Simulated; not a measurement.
# Re2Ga2GeSi, PBE: a self-consistent calculation at fixed positions

Program: an electronic-structure code (development build), plane waves with its own PAW datasets. The cell is a crystal's, with a point defect. It was generated, and needn't be a real material.

## Input

Lengths are in Å, energies in eV and positions fractional. Keys for the starting density, mixing and convergence are left out.

```yaml
crystal:
  lattice:
    - [3.108201, -0.047194, 0.109805]
    - [-0.047194, 3.226903, 0.067494]
    - [0.276866, 0.170182, 8.254789]
  atoms:
    - { symbol: Re, position: [0.735747, 0.772645, 0.728335] }
    - { symbol: Re, position: [0.204039, 0.239698, 0.242652] }
    - { symbol: Ga, position: [0.244094, 0.234193, 0.925174] }
    - { symbol: Ga, position: [0.758224, 0.711037, 0.068337] }
    - { symbol: Ge, position: [0.741781, 0.752388, 0.42858] }
    - { symbol: Si, position: [0.202401, 0.284349, 0.603116] }
kpoints:
  mp_grid: { grid: [6, 6, 3], shift: [0.0, 0.0, 0.0] }
magnetization:
  spin_polarized: false
scf:
  occupations: { method: fermi_dirac }
  lower_state_search: "off"
hamiltonian:
  pseudopotentials: { kind: paw }
  xc: pbe
basis:
  ecutwfc: 420
```

## Result

- Free energy: -34232.3938 eV per cell, -5705.3990 eV per atom (its zero depends on the PAW datasets)
- Energy extrapolated to zero smearing: -34232.3779 eV per cell
- Valence electrons: 74
- k-points at the start of the run: 56
- Spin: not polarised

Electrons near each atom are the smooth valence density's integral over a sphere (radii in Å: Re 1.40, Ga 1.40, Ge 1.40, Si 1.40). The spheres may overlap, only waves up to 11 Å⁻¹ are summed, and the values aren't ionic charges.

| Atom | Electrons |
|---|---|
| Re 1 | 14.06 |
| Re 2 | 13.76 |
| Ga 3 | 12.57 |
| Ga 4 | 12.66 |
| Ge 5 | 13.42 |
| Si 6 | 4.12 |

Long-wave Fourier components of the smooth valence density, as its integral over the cell times exp(-iG·r), in electrons:

| h k l | d, Å | Re | Im |
|---|---|---|---|
| 0 0 1 | 8.234 | 6.27 | -3.35 |
| 0 0 2 | 4.117 | -0.49 | 3.38 |
| 0 1 0 | 3.224 | 0.37 | 8.50 |
| 1 0 0 | 3.102 | 2.41 | 9.07 |
| 0 1 1 | 3.047 | -5.23 | -7.71 |
| 1 0 1 | 2.972 | -2.18 | -11.9 |
| 0 1 -1 | 2.959 | 2.35 | -11.1 |
| 1 0 -1 | 2.838 | 3.94 | -6.44 |
| 0 0 3 | 2.745 | 4.06 | -7.42 |
| 0 1 2 | 2.593 | 4.34 | 8.14 |
| 1 0 2 | 2.565 | 5.62 | 5.12 |
| 0 1 -2 | 2.487 | -8.49 | 3.77 |
| 1 0 -2 | 2.398 | -7.59 | 6.13 |
| 1 -1 0 | 2.272 | 34.3 | 0.56 |

This state isn't known to be the ground state.
